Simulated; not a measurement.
# Rh12P8Mg2, PBE: a self-consistent calculation at fixed positions

Program: an electronic-structure code (development build), plane waves with its own PAW datasets. The cell is disordered. It was generated, and needn't be a real material.

## Input

Lengths are in Å, energies in eV and positions fractional. Keys for the starting density, mixing and convergence are left out.

```yaml
crystal:
  lattice:
    - [7.478566, 0.554369, -1.18272]
    - [-0.294961, 6.938782, 0.96924]
    - [-0.366329, 0.176024, 6.532063]
  atoms:
    - { symbol: Rh, position: [0.425648, 0.919854, 0.138899] }
    - { symbol: Rh, position: [0.14091, 0.723607, 0.203958] }
    - { symbol: Rh, position: [0.971455, 0.970515, 0.865558] }
    - { symbol: Rh, position: [0.007282, 0.905001, 0.490909] }
    - { symbol: Rh, position: [0.707776, 0.723853, 0.710369] }
    - { symbol: Rh, position: [0.228686, 0.130484, 0.314216] }
    - { symbol: Rh, position: [0.38208, 0.91175, 0.727997] }
    - { symbol: Rh, position: [0.250808, 0.215327, 0.862821] }
    - { symbol: Rh, position: [0.732391, 0.1611, 0.209025] }
    - { symbol: Rh, position: [0.815255, 0.581494, 0.124676] }
    - { symbol: Rh, position: [0.990909, 0.319462, 0.460167] }
    - { symbol: Rh, position: [0.659515, 0.452234, 0.446793] }
    - { symbol: P, position: [0.717894, 0.792215, 0.338756] }
    - { symbol: P, position: [0.398227, 0.314851, 0.56778] }
    - { symbol: Mg, position: [0.21063, 0.579742, 0.612957] }
    - { symbol: Mg, position: [0.943509, 0.311891, 0.957511] }
    - { symbol: P, position: [0.552636, 0.057208, 0.470506] }
    - { symbol: P, position: [0.509335, 0.558942, 0.921298] }
    - { symbol: P, position: [0.691717, 0.911381, 0.987426] }
    - { symbol: P, position: [0.677186, 0.189368, 0.749884] }
    - { symbol: P, position: [0.026254, 0.636084, 0.857175] }
    - { symbol: P, position: [0.443802, 0.334053, 0.169055] }
kpoints:
  mp_grid: { grid: [3, 3, 3], shift: [0.0, 0.0, 0.5] }
magnetization:
  spin_polarized: false
scf:
  occupations: { method: gaussian, width: 0.1478 }
  lower_state_search: "off"
hamiltonian:
  pseudopotentials: { kind: paw }
  xc: pbe
total_charge: 1
basis:
  ecutwfc: 420
```

## Result

- Free energy: -86741.3662 eV per cell, -3942.7894 eV per atom (its zero depends on the PAW datasets)
- Energy extrapolated to zero smearing: -86741.2646 eV per cell
- Valence electrons: 263
- k-points at the start of the run: 14
- Spin: not polarised

Electrons near each atom are the smooth valence density's integral over a sphere (radii in Å: Rh 1.40, P 1.39, Mg 1.40). The spheres may overlap, only waves up to 11 Å⁻¹ are summed, and the values aren't ionic charges.

| Atom | Electrons |
|---|---|
| Rh 1 | 16.37 |
| Rh 2 | 16.13 |
| Rh 3 | 16.33 |
| Rh 4 | 16.19 |
| Rh 5 | 16.47 |
| Rh 6 | 16.35 |
| Rh 7 | 16.23 |
| Rh 8 | 16.28 |
| Rh 9 | 16.41 |
| Rh 10 | 16.51 |
| Rh 11 | 16.08 |
| Rh 12 | 16.42 |
| P 13 | 5.10 |
| P 14 | 4.93 |
| Mg 15 | 9.37 |
| Mg 16 | 9.38 |
| P 17 | 5.10 |
| P 18 | 4.63 |
| P 19 | 5.23 |
| P 20 | 4.98 |
| P 21 | 4.77 |
| P 22 | 4.92 |

Long-wave Fourier components of the smooth valence density, as its integral over the cell times exp(-iG·r), in electrons:

| h k l | d, Å | Re | Im |
|---|---|---|---|
| 1 0 0 | 7.417 | 20.6 | 3.21 |
| 0 1 0 | 6.907 | 25.0 | 1.22 |
| 0 0 1 | 6.304 | -3.25 | -10.9 |
| 1 0 -1 | 5.406 | -11.7 | 3.45 |
| 1 1 0 | 5.174 | -11.2 | -29.5 |
| 0 1 1 | 5.117 | -1.20 | 10.9 |
| 1 -1 0 | 4.943 | 1.75 | -24.7 |
| 1 -1 -1 | 4.516 | 10.3 | -27.1 |
| 1 0 1 | 4.366 | 4.54 | -2.23 |
| 0 1 -1 | 4.301 | 23.8 | -0.15 |
| 1 1 -1 | 4.038 | -15.0 | 9.91 |
| 1 1 1 | 3.962 | -14.2 | -11.6 |
| 2 0 0 | 3.708 | -15.7 | -1.44 |
| 2 0 -1 | 3.544 | 7.47 | 16.8 |

This state isn't known to be the ground state.
